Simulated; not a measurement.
# Au4Ba2P8, LDA: a self-consistent calculation at fixed positions

Program: an electronic-structure code (development build), plane waves with its own PAW datasets. The cell is a slab in vacuum. It was generated, and needn't be a real material.

## Input

Lengths are in Å, energies in eV and positions fractional. Keys for the starting density, mixing and convergence are left out.

```yaml
crystal:
  lattice:
    - [9.167895, 0.0, 0.0]
    - [-0.132226, 11.667586, 0.0]
    - [0.0, 0.0, 16.90504704]
  atoms:
    - { symbol: Au, position: [0.608783, 0.486814, 0.56868262] }
    - { symbol: Au, position: [0.656066, 0.914201, 0.43486694] }
    - { symbol: Au, position: [0.860651, 0.384208, 0.43131738] }
    - { symbol: Au, position: [0.900074, 0.024895, 0.56122736] }
    - { symbol: Ba, position: [0.647595, 0.219739, 0.50203361] }
    - { symbol: Ba, position: [0.872162, 0.719589, 0.48740438] }
    - { symbol: P, position: [0.518491, 0.599181, 0.45061738] }
    - { symbol: P, position: [0.268349, 0.535919, 0.49583665] }
    - { symbol: P, position: [0.248224, 0.852405, 0.49763074] }
    - { symbol: P, position: [0.505473, 0.846562, 0.5495016] }
    - { symbol: P, position: [0.00861, 0.319073, 0.56015816] }
    - { symbol: P, position: [0.219729, 0.363677, 0.50691711] }
    - { symbol: P, position: [0.244714, 0.072369, 0.49115249] }
    - { symbol: P, position: [0.997639, 0.075473, 0.4504267] }
kpoints:
  mp_grid: { grid: [2, 2, 1], shift: [0.5, 0.5, 0.0] }
magnetization:
  spin_polarized: false
scf:
  occupations: { method: fermi_dirac }
hamiltonian:
  pseudopotentials: { kind: paw }
  xc: lda
basis:
  ecutwfc: 420
efield:
  axis: 3
  dipole_correction: true
```

## Result

- Free energy: -68814.2017 eV per cell, -4915.3001 eV per atom (its zero depends on the PAW datasets)
- Energy extrapolated to zero smearing: -68814.0051 eV per cell
- Valence electrons: 136
- k-points at the start of the run: 2
- Spin: not polarised

Electrons near each atom are the smooth valence density's integral over a sphere (radii in Å: Au 1.40, Ba 1.40, P 1.39). The spheres may overlap, only waves up to 11 Å⁻¹ are summed, and the values aren't ionic charges.

| Atom | Electrons |
|---|---|
| Au 1 | 17.70 |
| Au 2 | 17.73 |
| Au 3 | 17.72 |
| Au 4 | 17.90 |
| Ba 5 | 7.31 |
| Ba 6 | 7.26 |
| P 7 | 4.01 |
| P 8 | 4.38 |
| P 9 | 4.00 |
| P 10 | 4.02 |
| P 11 | 4.18 |
| P 12 | 4.60 |
| P 13 | 4.08 |
| P 14 | 4.51 |

Long-wave Fourier components of the smooth valence density, as its integral over the cell times exp(-iG·r), in electrons:

| h k l | d, Å | Re | Im |
|---|---|---|---|
| 0 0 1 | 16.905 | -125 | -1.02 |
| 0 1 0 | 11.668 | 2.29 | -7.85 |
| 0 1 1 | 9.602 | -0.80 | 5.40 |
| 0 1 -1 | 9.602 | -4.32 | 8.50 |
| 1 0 0 | 9.167 | 3.41 | 46.1 |
| 0 0 2 | 8.453 | 96.1 | 1.75 |
| 1 0 1 | 8.059 | 0.17 | -42.5 |
| 1 0 -1 | 8.059 | -6.60 | -39.7 |
| 1 -1 0 | 7.248 | 8.48 | 18.1 |
| 1 1 0 | 7.169 | 15.3 | -14.3 |
| 0 1 2 | 6.845 | 0.03 | -2.09 |
| 0 1 -2 | 6.845 | 6.32 | -7.13 |
| 1 -1 1 | 6.662 | -3.53 | -2.75 |
| 1 -1 -1 | 6.662 | -12.0 | -29.5 |

This state isn't known to be the ground state.
